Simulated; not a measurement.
# Se8Tb4Cu4, PBE: a self-consistent calculation at fixed positions

Program: an electronic-structure code (development build), plane waves with its own PAW datasets. The cell is a known structure type with other elements put in, then strained and with its atoms displaced. It was generated, and needn't be a real material.

## Input

Lengths are in Å, energies in eV and positions fractional. Keys for the starting density, mixing and convergence are left out.

```yaml
crystal:
  lattice:
    - [6.850909, -0.046768, -0.033192]
    - [-0.052036, 7.556545, -0.005344]
    - [-0.989476, 0.001483, 7.104206]
  atoms:
    - { symbol: Se, position: [0.597437, 0.274962, 0.01499] }
    - { symbol: Se, position: [0.406391, 0.764768, 0.498861] }
    - { symbol: Se, position: [0.424568, 0.725178, 0.985658] }
    - { symbol: Se, position: [0.590347, 0.216599, 0.500624] }
    - { symbol: Tb, position: [0.306667, 0.045426, 0.19207] }
    - { symbol: Tb, position: [0.713587, 0.55086, 0.325931] }
    - { symbol: Tb, position: [0.687664, 0.952857, 0.778691] }
    - { symbol: Tb, position: [0.3139, 0.460099, 0.721724] }
    - { symbol: Se, position: [0.104083, 0.392493, 0.292721] }
    - { symbol: Se, position: [0.902859, 0.904473, 0.213558] }
    - { symbol: Se, position: [0.893326, 0.603129, 0.719767] }
    - { symbol: Se, position: [0.105214, 0.109242, 0.784972] }
    - { symbol: Cu, position: [0.087917, 0.655271, 0.066322] }
    - { symbol: Cu, position: [0.924521, 0.155112, 0.458093] }
    - { symbol: Cu, position: [0.942928, 0.347846, 0.964318] }
    - { symbol: Cu, position: [0.081206, 0.851932, 0.564218] }
kpoints:
  mp_grid: { grid: [3, 3, 3], shift: [0.0, 0.5, 0.0] }
magnetization:
  spin_polarized: false
scf:
  occupations: { method: fermi_dirac }
  lower_state_search: "off"
hamiltonian:
  pseudopotentials: { kind: paw }
  xc: pbe
basis:
  ecutwfc: 420
```

## Result

- Free energy: -110026.0214 eV per cell, -6876.6263 eV per atom (its zero depends on the PAW datasets)
- Energy extrapolated to zero smearing: -110024.3149 eV per cell
- Valence electrons: 280
- k-points at the start of the run: 14
- Spin: not polarised

Electrons near each atom are the smooth valence density's integral over a sphere (radii in Å: Se 1.40, Tb 1.40, Cu 1.40). The spheres may overlap, only waves up to 11 Å⁻¹ are summed, and the values aren't ionic charges.

| Atom | Electrons |
|---|---|
| Se 1 | 15.05 |
| Se 2 | 15.11 |
| Se 3 | 15.08 |
| Se 4 | 15.11 |
| Tb 5 | 16.76 |
| Tb 6 | 16.76 |
| Tb 7 | 16.76 |
| Tb 8 | 16.78 |
| Se 9 | 15.09 |
| Se 10 | 15.04 |
| Se 11 | 15.05 |
| Se 12 | 15.10 |
| Cu 13 | 18.42 |
| Cu 14 | 18.52 |
| Cu 15 | 18.48 |
| Cu 16 | 18.46 |

Long-wave Fourier components of the smooth valence density, as its integral over the cell times exp(-iG·r), in electrons:

| h k l | d, Å | Re | Im |
|---|---|---|---|
| 0 1 0 | 7.556 | 0.51 | -0.04 |
| 0 0 1 | 7.099 | -1.88 | 1.76 |
| 1 0 0 | 6.780 | 37.8 | -1.90 |
| 1 0 -1 | 5.295 | -1.00 | -2.45 |
| 0 1 -1 | 5.178 | -15.0 | -2.68 |
| 0 1 1 | 5.170 | -21.8 | -0.49 |
| 1 -1 0 | 5.081 | -18.7 | 3.80 |
| 1 1 0 | 5.012 | 17.1 | -2.81 |
| 1 0 1 | 4.587 | 0.64 | -10.8 |
| 1 -1 -1 | 4.356 | 0.02 | -2.82 |
| 1 1 -1 | 4.317 | -6.50 | -0.62 |
| 1 -1 1 | 3.939 | -41.4 | 6.84 |
| 1 1 1 | 3.903 | -38.6 | 2.79 |
| 0 2 0 | 3.778 | -10.7 | -3.84 |

This state isn't known to be the ground state.
